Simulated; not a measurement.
# La2GeMgO6, a composed functional: a self-consistent calculation at fixed positions

Program: an electronic-structure code (development build), plane waves with its own PAW datasets. The cell is strained, with displaced atoms. It was generated, and needn't be a real material.

## Input

Lengths are in Å, energies in eV and positions fractional. Keys for the starting density, mixing and convergence are left out.

```yaml
crystal:
  lattice:
    - [2.591047, 1.504816, 4.320094]
    - [-2.784291, 1.586922, 4.410564]
    - [-0.025517, -3.178295, 4.396329]
  atoms:
    - { symbol: La, position: [0.753134, 0.749838, 0.754029] }
    - { symbol: Ge, position: [0.499672, 0.503608, 0.50421] }
    - { symbol: Mg, position: [0.996902, 0.986133, 0.004862] }
    - { symbol: O, position: [0.696268, 0.250519, 0.789604] }
    - { symbol: O, position: [0.78068, 0.675111, 0.265404] }
    - { symbol: O, position: [0.252807, 0.783202, 0.695024] }
    - { symbol: O, position: [0.206741, 0.321726, 0.73866] }
    - { symbol: O, position: [0.732791, 0.211757, 0.317285] }
    - { symbol: O, position: [0.326299, 0.745854, 0.202165] }
    - { symbol: La, position: [0.245012, 0.248829, 0.247034] }
kpoints:
  mp_grid: { grid: [3, 2, 2], shift: [0, 0, 0] }
magnetization:
  spin_polarized: false
scf:
  occupations: { method: fermi_dirac, width: 0.0616 }
hamiltonian:
  pseudopotentials: { kind: paw }
  xc: { preset: r2scan0, exx: 0.177 }
basis:
  ecutwfc: 500
```

## Result

The hybrid ran on the mesh above. Its free energy and density were then corrected to a 4×4×4 mesh, by adding the change that an r2SCAN run showed between the two meshes.

- Free energy: -22182.5666 eV per cell, -2218.2567 eV per atom (its zero depends on the PAW datasets)
- Valence electrons: 82
- k-points at the start of the run: 8
- Spin: not polarised

Electrons near each atom are the smooth valence density's integral over a sphere (radii in Å: La 1.40, Ge 1.40, Mg 1.40, O 0.95). The spheres may overlap, only waves up to 11 Å⁻¹ are summed, and the values aren't ionic charges.

| Atom | Electrons |
|---|---|
| La 1 | 8.18 |
| Ge 2 | 15.52 |
| Mg 3 | 10.06 |
| O 4 | 5.86 |
| O 5 | 5.92 |
| O 6 | 5.87 |
| O 7 | 5.85 |
| O 8 | 5.84 |
| O 9 | 5.87 |
| La 10 | 8.14 |

Long-wave Fourier components of the smooth valence density, as its integral over the cell times exp(-iG·r), in electrons:

| h k l | d, Å | Re | Im |
|---|---|---|---|
| 0 1 0 | 4.484 | -5.60 | 0.94 |
| 0 0 1 | 4.463 | -4.78 | 0.31 |
| 1 1 1 | 4.373 | -7.55 | 1.06 |
| 1 0 0 | 4.300 | -5.11 | 0.53 |
| 0 1 1 | 3.836 | 16.5 | 0.48 |
| 1 1 0 | 3.808 | 16.6 | 0.05 |
| 1 0 1 | 3.797 | 16.6 | 0.41 |
| 0 1 -1 | 2.753 | 14.0 | 1.23 |
| 1 2 1 | 2.725 | 15.4 | -0.29 |
| 1 1 2 | 2.712 | 14.9 | 0.06 |
| 1 -1 0 | 2.686 | 12.6 | 0.35 |
| 1 0 -1 | 2.680 | 12.7 | -1.06 |
| 2 1 1 | 2.628 | 14.5 | 1.01 |
| 1 2 0 | 2.335 | 9.08 | 2.00 |

This state isn't known to be the ground state.
